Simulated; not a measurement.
# Ca3Ta, PBE0: a self-consistent calculation at fixed positions

Program: an electronic-structure code (development build), plane waves with its own PAW datasets. The cell is a known structure type with other elements put in, at an estimated volume. It was generated, and needn't be a real material.

## Input

Lengths are in Å, energies in eV and positions fractional. Keys for the starting density, mixing and convergence are left out.

```yaml
crystal:
  lattice:
    - [0.0, 4.279698, 0.0]
    - [4.279698, 0.0, 0.0]
    - [2.139849, 2.139849, -5.047559]
  atoms:
    - { symbol: Ca, position: [0.5, 0.5, 0.0] }
    - { symbol: Ta, position: [0.0, 0.0, 0.0] }
    - { symbol: Ca, position: [0.75, 0.25, 0.5] }
    - { symbol: Ca, position: [0.25, 0.75, 0.5] }
kpoints:
  mp_grid: { grid: [3, 3, 2], shift: [0, 0, 0] }
magnetization:
  spin_polarized: false
scf:
  occupations: { method: fermi_dirac }
hamiltonian:
  pseudopotentials: { kind: paw }
  xc: pbe0
basis:
  ecutwfc: 420
```

## Result

The hybrid ran on the mesh above. Its free energy and density were then corrected to a 5×5×4 mesh, by adding the change that a PBE run showed between the two meshes.

- Free energy: -15378.4703 eV per cell, -3844.6176 eV per atom (its zero depends on the PAW datasets)
- Valence electrons: 43
- k-points at the start of the run: 8
- Spin: not polarised

Electrons near each atom are the smooth valence density's integral over a sphere (radii in Å: Ca 1.40, Ta 1.40). The spheres may overlap, only waves up to 11 Å⁻¹ are summed, and the values aren't ionic charges.

| Atom | Electrons |
|---|---|
| Ca 1 | 8.72 |
| Ta 2 | 11.01 |
| Ca 3 | 8.67 |
| Ca 4 | 8.67 |

Long-wave Fourier components of the smooth valence density, as its integral over the cell times exp(-iG·r), in electrons:

| h k l | d, Å | Re | Im |
|---|---|---|---|
| 0 0 1 | 5.048 | 2.26 | 0.00 |
| 0 1 0 | 3.940 | 1.71 | 0.00 |
| 0 1 1 | 3.940 | 1.71 | 0.00 |
| 1 0 0 | 3.940 | 1.71 | 0.00 |
| 1 0 1 | 3.940 | 1.71 | 0.00 |
| 1 1 1 | 3.026 | 0.80 | 0.00 |
| 1 -1 0 | 3.026 | 0.79 | 0.00 |
| 0 1 2 | 2.645 | 0.31 | 0.00 |
| 0 1 -1 | 2.645 | 0.31 | 0.00 |
| 1 0 2 | 2.645 | 0.31 | 0.00 |
| 1 0 -1 | 2.645 | 0.31 | 0.00 |
| 1 1 0 | 2.595 | 19.9 | 0.00 |
| 1 1 2 | 2.595 | 19.9 | 0.00 |
| 1 -1 1 | 2.595 | 19.9 | 0.00 |

This state isn't known to be the ground state.
